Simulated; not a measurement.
# SeRb2Cl6, a composed functional: a self-consistent calculation at fixed positions

Program: an electronic-structure code (development build), plane waves with its own PAW datasets. The cell is a known structure type with other elements put in, at an estimated volume. It was generated, and needn't be a real material.

## Input

Lengths are in Å, energies in eV and positions fractional. Keys for the starting density, mixing and convergence are left out.

```yaml
crystal:
  lattice:
    - [0.0, 5.11753, 5.11753]
    - [5.11753, 0.0, 5.11753]
    - [5.11753, 5.11753, 0.0]
  atoms:
    - { symbol: Se, position: [0.0, 0.0, 0.0] }
    - { symbol: Rb, position: [0.25, 0.25, 0.25] }
    - { symbol: Rb, position: [0.75, 0.75, 0.75] }
    - { symbol: Cl, position: [0.755, 0.245, 0.245] }
    - { symbol: Cl, position: [0.245, 0.755, 0.245] }
    - { symbol: Cl, position: [0.245, 0.755, 0.755] }
    - { symbol: Cl, position: [0.755, 0.245, 0.755] }
    - { symbol: Cl, position: [0.245, 0.245, 0.755] }
    - { symbol: Cl, position: [0.755, 0.755, 0.245] }
kpoints:
  mp_grid: { grid: [3, 3, 3], shift: [0.0, 0.0, 0.0] }
magnetization:
  spin_polarized: false
scf:
  occupations: { method: fermi_dirac }
  lower_state_search: "off"
hamiltonian:
  pseudopotentials: { kind: paw }
  xc:
    exchange: { pbe: { weight: 1.0, kappa: 0.605, mu: 0.1077 } }
    correlation: { pbe: { weight: 1.0, beta: 0.0664 } }
basis:
  ecutwfc: 420
```

## Result

- Free energy: -18137.1046 eV per cell, -2015.2338 eV per atom (its zero depends on the PAW datasets)
- Energy extrapolated to zero smearing: -18137.1046 eV per cell
- Valence electrons: 76
- k-points at the start of the run: 4
- Spin: not polarised

Electrons near each atom are the smooth valence density's integral over a sphere (radii in Å: Se 1.40, Rb 1.40, Cl 1.28). The spheres may overlap, only waves up to 11 Å⁻¹ are summed, and the values aren't ionic charges.

| Atom | Electrons |
|---|---|
| Se 1 | 14.59 |
| Rb 2 | 7.44 |
| Rb 3 | 7.44 |
| Cl 4 | 6.11 |
| Cl 5 | 6.11 |
| Cl 6 | 6.11 |
| Cl 7 | 6.11 |
| Cl 8 | 6.11 |
| Cl 9 | 6.11 |

Long-wave Fourier components of the smooth valence density, as its integral over the cell times exp(-iG·r), in electrons:

| h k l | d, Å | Re | Im |
|---|---|---|---|
| 0 0 1 | 5.909 | 15.1 | 0.00 |
| 0 1 0 | 5.909 | 15.1 | 0.00 |
| 1 0 0 | 5.909 | 15.1 | 0.00 |
| 1 1 1 | 5.909 | 15.1 | 0.00 |
| 0 1 1 | 5.117 | 11.4 | 0.00 |
| 1 0 1 | 5.117 | 11.4 | 0.00 |
| 1 1 0 | 5.117 | 11.4 | 0.00 |
| 0 1 -1 | 3.619 | 13.2 | 0.00 |
| 1 0 -1 | 3.619 | 13.2 | 0.00 |
| 1 1 2 | 3.619 | 13.2 | 0.00 |
| 1 2 1 | 3.619 | 13.2 | 0.00 |
| 1 -1 0 | 3.619 | 13.2 | 0.00 |
| 2 1 1 | 3.619 | 13.2 | 0.00 |
| 0 1 2 | 3.086 | 10.5 | 0.00 |

This state isn't known to be the ground state.
